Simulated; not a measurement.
# Be2P3, PBE: a self-consistent calculation at fixed positions

Program: an electronic-structure code (development build), plane waves with its own PAW datasets. The cell is a crystal's, with a point defect. It was generated, and needn't be a real material.

## Input

Lengths are in Å, energies in eV and positions fractional. Keys for the starting density, mixing and convergence are left out.

```yaml
crystal:
  lattice:
    - [4.93008, 0.01455, 0.01006]
    - [0.016835, 5.738002, -0.005868]
    - [0.005755, -0.002902, 2.807337]
  atoms:
    - { symbol: Be, position: [0.993318, 0.998008, 0.003987] }
    - { symbol: Be, position: [0.479054, 0.483131, 0.523476] }
    - { symbol: P, position: [0.168545, 0.372682, 0.976483] }
    - { symbol: P, position: [0.640223, 0.133693, 0.568857] }
    - { symbol: P, position: [0.358533, 0.918734, 0.481283] }
kpoints:
  mp_grid: { grid: [4, 3, 6], shift: [0.0, 0.5, 0.0] }
magnetization:
  spin_polarized: false
scf:
  occupations: { method: fermi_dirac }
  lower_state_search: "off"
hamiltonian:
  pseudopotentials: { kind: paw }
  xc: pbe
basis:
  ecutwfc: 420
```

## Result

- Free energy: -2449.9251 eV per cell, -489.9850 eV per atom (its zero depends on the PAW datasets)
- Energy extrapolated to zero smearing: -2449.8952 eV per cell
- Valence electrons: 19
- k-points at the start of the run: 38
- Spin: not polarised

Electrons near each atom are the smooth valence density's integral over a sphere (radii in Å: Be 1.31, P 1.39). The spheres may overlap, only waves up to 11 Å⁻¹ are summed, and the values aren't ionic charges.

| Atom | Electrons |
|---|---|
| Be 1 | 1.90 |
| Be 2 | 2.01 |
| P 3 | 4.43 |
| P 4 | 5.08 |
| P 5 | 4.97 |

Long-wave Fourier components of the smooth valence density, as its integral over the cell times exp(-iG·r), in electrons:

| h k l | d, Å | Re | Im |
|---|---|---|---|
| 0 1 0 | 5.738 | 3.15 | -3.82 |
| 1 0 0 | 4.930 | -2.63 | -3.15 |
| 1 1 0 | 3.750 | -0.84 | 0.92 |
| 1 -1 0 | 3.728 | -2.57 | 1.70 |
| 0 2 0 | 2.869 | 1.50 | 1.40 |
| 0 0 1 | 2.807 | -1.43 | 0.78 |
| 0 1 -1 | 2.524 | -2.44 | -0.62 |
| 0 1 1 | 2.520 | -1.37 | -0.54 |
| 1 2 0 | 2.486 | 2.18 | -0.23 |
| 1 -2 0 | 2.473 | -2.47 | -0.89 |
| 2 0 0 | 2.465 | -0.41 | -0.67 |
| 1 0 1 | 2.444 | 1.96 | -0.94 |
| 1 0 -1 | 2.435 | 2.44 | -0.58 |
| 2 1 0 | 2.270 | -1.25 | 0.50 |

This state isn't known to be the ground state.
